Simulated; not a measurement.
# NdLaO2, PBE with spin-orbit coupling: a self-consistent calculation at fixed positions

Program: an electronic-structure code (development build), plane waves with its own PAW datasets. The cell is a known structure type with other elements put in, then strained and with its atoms displaced. It was generated, and needn't be a real material.

## Input

Lengths are in Å, energies in eV and positions fractional. Keys for the starting density, mixing and convergence are left out.

```yaml
crystal:
  lattice:
    - [1.762633, 3.073265, -0.043197]
    - [-1.728505, 3.053561, -0.009182]
    - [-0.0724, -2.096529, 6.189953]
  atoms:
    - { symbol: Nd, position: [0.5173, 0.476037, 0.50269], spin: 3, spin_axis: [-0.01108, -0.32078, 0.94709] }
    - { symbol: La, position: [0.01856, 0.989521, 0.98903] }
    - { symbol: O, position: [0.207464, 0.189052, 0.673776] }
    - { symbol: O, position: [0.798196, 0.774297, 0.355351] }
kpoints:
  mp_grid: { grid: [6, 6, 3], shift: [0.5, 0.5, 0.5] }
magnetization:
  noncollinear: true
  spin_orbit: true
scf:
  occupations: { method: fermi_dirac, width: 0.1489 }
hamiltonian:
  pseudopotentials: { kind: paw_fr }
  xc: pbe
basis:
  ecutwfc: 420
```

## Result

- Free energy: -14733.5355 eV per cell, -3683.3839 eV per atom (its zero depends on the PAW datasets)
- Energy extrapolated to zero smearing: -14733.3742 eV per cell
- Valence electrons: 37
- k-points at the start of the run: 108
- Spin: spinor wavefunctions
- Total spin moment of the cell: about (-2.5, -1.4, 0.5) μB

Electrons near each atom are the smooth valence density's integral over a sphere (radii in Å: Nd 1.40, La 1.40, O 0.95). The spheres may overlap, only waves up to 11 Å⁻¹ are summed, and the values aren't ionic charges. The spin moments are the program's own, under a smooth weight round each atom that overlaps its neighbours', so an atom can show some of a neighbour's spin and they needn't add up to the total.

| Atom | Electrons | Spin moment (x, y, z), μB |
|---|---|---|
| Nd 1 | 12.01 | -2.28, -1.32, 0.43 |
| La 2 | 8.33 | -0.02, -0.01, 0.00 |
| O 3 | 5.70 | -0.06, -0.04, 0.01 |
| O 4 | 5.72 | -0.08, -0.04, 0.01 |

Long-wave Fourier components of the smooth valence density, as its integral over the cell times exp(-iG·r), in electrons:

| h k l | d, Å | Re | Im |
|---|---|---|---|
| 0 0 1 | 6.171 | -9.06 | 1.34 |
| 0 0 2 | 3.086 | 7.47 | 1.08 |
| 1 1 -1 | 3.030 | -2.61 | -0.85 |
| 1 0 0 | 2.994 | -0.18 | 0.23 |
| 0 1 0 | 2.983 | -0.30 | -0.45 |
| 1 0 -1 | 2.917 | 1.58 | -1.92 |
| 1 1 0 | 2.893 | 2.58 | -0.65 |
| 0 1 -1 | 2.863 | 1.61 | -0.69 |
| 1 1 -2 | 2.575 | 14.6 | 1.74 |
| 0 1 1 | 2.538 | 13.3 | 1.19 |
| 1 0 1 | 2.516 | 13.0 | -1.34 |
| 1 0 -2 | 2.383 | 3.39 | 0.65 |
| 1 1 1 | 2.340 | 4.56 | -0.03 |
| 0 1 -2 | 2.330 | 3.34 | 0.67 |

This state isn't known to be the ground state. An open f shell has many self-consistent states, and a run often ends in a higher one.
